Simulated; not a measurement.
# MgZnAg2, r2SCAN with spin-orbit coupling: a self-consistent calculation at fixed positions

Program: an electronic-structure code (development build), plane waves with its own PAW datasets. The cell is strained, with displaced atoms. It was generated, and needn't be a real material.

## Input

Lengths are in Å, energies in eV and positions fractional. Keys for the starting density, mixing and convergence are left out.

```yaml
crystal:
  lattice:
    - [-0.060071, 3.228092, 3.094578]
    - [3.16192, -0.051081, 3.085588]
    - [3.143943, 3.201125, -0.033104]
  atoms:
    - { symbol: Mg, position: [0.975853, 0.021592, 0.94375] }
    - { symbol: Zn, position: [0.511743, 0.407304, 0.533116] }
    - { symbol: Ag, position: [0.180215, 0.278841, 0.224966] }
    - { symbol: Ag, position: [0.746756, 0.764678, 0.702758] }
kpoints:
  mp_grid: { grid: [5, 5, 5], shift: [0.0, 0.0, 0.0] }
magnetization:
  noncollinear: true
  spin_orbit: true
scf:
  occupations: { method: gaussian, width: 0.0136 }
hamiltonian:
  pseudopotentials: { kind: paw_fr }
  xc: r2scan
basis:
  ecutwfc: 500
```

## Result

- Free energy: -20442.3001 eV per cell, -5110.5750 eV per atom (its zero depends on the PAW datasets)
- Energy extrapolated to zero smearing: -20442.3000 eV per cell
- Valence electrons: 60
- k-points at the start of the run: 63
- Spin: spinor wavefunctions, with every site's spin moment under 0.01 μB

Electrons near each atom are the smooth valence density's integral over a sphere (radii in Å: Mg 1.40, Zn 1.40, Ag 1.40). The spheres may overlap, only waves up to 11 Å⁻¹ are summed, and the values aren't ionic charges.

| Atom | Electrons |
|---|---|
| Mg 1 | 9.16 |
| Zn 2 | 11.47 |
| Ag 3 | 18.27 |
| Ag 4 | 18.25 |

Long-wave Fourier components of the smooth valence density, as its integral over the cell times exp(-iG·r), in electrons:

| h k l | d, Å | Re | Im |
|---|---|---|---|
| 1 0 0 | 3.703 | 4.15 | 3.23 |
| 0 1 0 | 3.688 | -1.40 | -6.04 |
| 0 0 1 | 3.663 | -3.84 | 4.17 |
| 1 1 1 | 3.611 | -4.26 | -0.83 |
| 1 0 1 | 3.239 | -8.80 | -10.6 |
| 0 1 1 | 3.182 | -10.8 | 2.42 |
| 1 1 0 | 3.106 | -10.7 | 1.95 |
| 1 -1 0 | 2.298 | 29.4 | 4.29 |
| 0 1 -1 | 2.251 | 28.3 | -4.78 |
| 1 1 2 | 2.243 | 27.9 | 14.7 |
| 1 0 -1 | 2.238 | 31.3 | -0.25 |
| 2 1 1 | 2.233 | 27.6 | 14.1 |
| 1 2 1 | 2.208 | 28.8 | 10.1 |
| 1 -1 1 | 1.958 | 2.95 | 9.85 |

This state isn't known to be the ground state.
